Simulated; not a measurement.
# AuPb2, BLYP: a self-consistent calculation at fixed positions

Program: an electronic-structure code (development build), plane waves with its own PAW datasets. The cell is a known structure type with other elements put in, then strained and with its atoms displaced. It was generated, and needn't be a real material.

## Input

Lengths are in Å, energies in eV and positions fractional. Keys for the starting density, mixing and convergence are left out.

```yaml
crystal:
  lattice:
    - [0.06139, 3.586064, 3.530941]
    - [3.704257, -0.059617, 3.651948]
    - [3.594154, 3.596968, 0.050486]
  atoms:
    - { symbol: Au, position: [0.998868, 0.017563, 0.013993] }
    - { symbol: Pb, position: [0.240603, 0.222286, 0.244897] }
    - { symbol: Pb, position: [0.743836, 0.745446, 0.752592] }
kpoints:
  mp_grid: { grid: [5, 4, 5], shift: [0.0, 0.5, 0.5] }
magnetization:
  spin_polarized: false
scf:
  occupations: { method: fermi_dirac }
  lower_state_search: "off"
hamiltonian:
  pseudopotentials: { kind: paw }
  xc: blyp
basis:
  ecutwfc: 420
```

## Result

- Free energy: -37045.5972 eV per cell, -12348.5324 eV per atom (its zero depends on the PAW datasets)
- Energy extrapolated to zero smearing: -37045.5621 eV per cell
- Valence electrons: 47
- k-points at the start of the run: 50
- Spin: not polarised

Electrons near each atom are the smooth valence density's integral over a sphere (radii in Å: Au 1.40, Pb 1.40). The spheres may overlap, only waves up to 11 Å⁻¹ are summed, and the values aren't ionic charges.

| Atom | Electrons |
|---|---|
| Au 1 | 17.81 |
| Pb 2 | 11.97 |
| Pb 3 | 11.95 |

Long-wave Fourier components of the smooth valence density, as its integral over the cell times exp(-iG·r), in electrons:

| h k l | d, Å | Re | Im |
|---|---|---|---|
| 0 1 0 | 4.271 | 16.2 | -1.49 |
| 1 1 1 | 4.178 | 12.4 | -3.12 |
| 0 0 1 | 4.100 | 15.0 | -1.28 |
| 1 0 0 | 4.083 | 14.7 | 0.11 |
| 1 0 1 | 3.621 | -4.18 | -2.09 |
| 0 1 1 | 3.615 | -4.24 | -4.57 |
| 1 1 0 | 3.563 | -3.91 | -3.98 |
| 1 2 1 | 2.600 | 21.7 | 0.15 |
| 1 -1 0 | 2.575 | 22.4 | 0.52 |
| 0 1 -1 | 2.564 | 22.3 | 0.94 |
| 1 1 2 | 2.542 | 21.5 | -0.74 |
| 2 1 1 | 2.515 | 21.3 | 0.66 |
| 1 0 -1 | 2.479 | 21.4 | 1.40 |
| 0 2 1 | 2.219 | 6.17 | -2.88 |

This state isn't known to be the ground state.
